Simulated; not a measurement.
# Yb2Cu2Si2, PBE: a self-consistent calculation at fixed positions

Program: an electronic-structure code (development build), plane waves with its own PAW datasets. The cell is strained, with displaced atoms. It was generated, and needn't be a real material.

## Input

Lengths are in Å, energies in eV and positions fractional. Keys for the starting density, mixing and convergence are left out.

```yaml
crystal:
  lattice:
    - [2.090664, 3.644492, 0.02932]
    - [-2.123379, 3.66338, 0.02022]
    - [0.015754, 0.049516, 7.354478]
  atoms:
    - { symbol: Yb, position: [0.983236, 0.968237, 0.995368] }
    - { symbol: Yb, position: [0.030236, 0.940354, 0.478095] }
    - { symbol: Cu, position: [0.297647, 0.343798, 0.295153] }
    - { symbol: Cu, position: [0.616381, 0.618195, 0.769371] }
    - { symbol: Si, position: [0.304919, 0.31248, 0.737881] }
    - { symbol: Si, position: [0.623803, 0.653978, 0.259336] }
kpoints:
  mp_grid: { grid: [5, 5, 3], shift: [0.5, 0.0, 0.5] }
magnetization:
  spin_polarized: true
scf:
  occupations: { method: fermi_dirac }
hamiltonian:
  pseudopotentials: { kind: paw }
  xc: pbe
basis:
  ecutwfc: 420
```

## Result

- Free energy: -42114.4019 eV per cell, -7019.0670 eV per atom (its zero depends on the PAW datasets)
- Energy extrapolated to zero smearing: -42114.2488 eV per cell
- Valence electrons: 94
- k-points at the start of the run: 38
- Spin: collinear, with every site's spin moment under 0.01 μB

Electrons near each atom are the smooth valence density's integral over a sphere (radii in Å: Yb 1.40, Cu 1.40, Si 1.40). The spheres may overlap, only waves up to 11 Å⁻¹ are summed, and the values aren't ionic charges.

| Atom | Electrons |
|---|---|
| Yb 1 | 22.00 |
| Yb 2 | 22.15 |
| Cu 3 | 18.80 |
| Cu 4 | 18.72 |
| Si 5 | 3.39 |
| Si 6 | 3.45 |

Long-wave Fourier components of the smooth valence density, as its integral over the cell times exp(-iG·r), in electrons:

| h k l | d, Å | Re | Im |
|---|---|---|---|
| 0 0 1 | 7.354 | -3.13 | -1.82 |
| 0 0 2 | 3.677 | 3.70 | 18.3 |
| 0 1 0 | 3.665 | 12.7 | 7.71 |
| 1 1 0 | 3.654 | 25.3 | 4.79 |
| 1 0 0 | 3.636 | 17.7 | -6.51 |
| 1 1 1 | 3.290 | 26.8 | 4.91 |
| 0 1 1 | 3.284 | -16.9 | -2.48 |
| 0 1 -1 | 3.276 | 21.1 | 6.40 |
| 1 0 1 | 3.273 | -21.8 | 2.17 |
| 1 1 -1 | 3.255 | -21.6 | -11.1 |
| 1 0 -1 | 3.246 | 22.4 | 18.5 |
| 1 1 2 | 2.609 | 31.6 | 12.2 |
| 0 1 2 | 2.599 | 46.6 | 7.05 |
| 1 0 2 | 2.599 | 48.1 | 1.42 |

This state isn't known to be the ground state.
